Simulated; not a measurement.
# B5As5, PBE: a self-consistent calculation at fixed positions

Program: an electronic-structure code (development build), plane waves with its own PAW datasets. The cell is a slab in vacuum. It was generated, and needn't be a real material.

## Input

Lengths are in Å, energies in eV and positions fractional. Keys for the starting density, mixing and convergence are left out.

```yaml
crystal:
  lattice:
    - [3.395721, 0.0, 0.0]
    - [1.713663, -2.937908, 0.0]
    - [0.0, 0.0, 26.390193]
  atoms:
    - { symbol: B, position: [0.08797, 0.128114, 0.037387] }
    - { symbol: B, position: [0.424477, 0.482093, 0.148623] }
    - { symbol: B, position: [0.740429, 0.782432, 0.243188] }
    - { symbol: B, position: [0.096077, 0.119686, 0.348491] }
    - { symbol: B, position: [0.394033, 0.476158, 0.457637] }
    - { symbol: As, position: [0.432069, 0.44329, 0.071994] }
    - { symbol: As, position: [0.827004, 0.755813, 0.172381] }
    - { symbol: As, position: [0.095539, 0.163975, 0.27435] }
    - { symbol: As, position: [0.395704, 0.437479, 0.385754] }
    - { symbol: As, position: [0.799462, 0.746255, 0.49209] }
kpoints:
  mp_grid: { grid: [6, 6, 1], shift: [0.0, 0.5, 0.0] }
magnetization:
  spin_polarized: false
scf:
  occupations: { method: fermi_dirac }
  lower_state_search: "off"
hamiltonian:
  pseudopotentials: { kind: paw }
  xc: pbe
basis:
  ecutwfc: 420
```

## Result

- Free energy: -25055.3347 eV per cell, -2505.5335 eV per atom (its zero depends on the PAW datasets)
- Energy extrapolated to zero smearing: -25055.2425 eV per cell
- Valence electrons: 90
- k-points at the start of the run: 18
- Spin: not polarised

Electrons near each atom are the smooth valence density's integral over a sphere (radii in Å: B 1.15, As 1.40). The spheres may overlap, only waves up to 11 Å⁻¹ are summed, and the values aren't ionic charges.

| Atom | Electrons |
|---|---|
| B 1 | 2.55 |
| B 2 | 3.17 |
| B 3 | 3.15 |
| B 4 | 2.91 |
| B 5 | 3.05 |
| As 6 | 14.43 |
| As 7 | 14.80 |
| As 8 | 14.56 |
| As 9 | 14.46 |
| As 10 | 14.16 |

Long-wave Fourier components of the smooth valence density, as its integral over the cell times exp(-iG·r), in electrons:

| h k l | d, Å | Re | Im |
|---|---|---|---|
| 0 0 1 | 26.390 | -7.82 | -54.1 |
| 0 0 2 | 13.195 | 3.84 | -3.36 |
| 0 0 3 | 8.797 | -11.1 | -16.2 |
| 0 0 4 | 6.598 | 4.23 | -1.64 |
| 0 0 5 | 5.278 | -9.07 | -9.02 |
| 0 0 6 | 4.398 | 1.81 | -5.90 |
| 0 0 7 | 3.770 | -12.7 | -1.21 |
| 0 0 8 | 3.299 | 6.44 | -13.3 |
| 1 1 0 | 2.947 | -5.49 | 12.9 |
| 0 1 0 | 2.938 | -13.8 | 3.30 |
| 1 0 0 | 2.933 | -1.26 | 1.02 |
| 0 0 9 | 2.932 | -42.7 | -2.42 |
| 1 1 1 | 2.929 | 11.1 | 2.14 |
| 1 1 -1 | 2.929 | 4.84 | -2.30 |

This state isn't known to be the ground state.
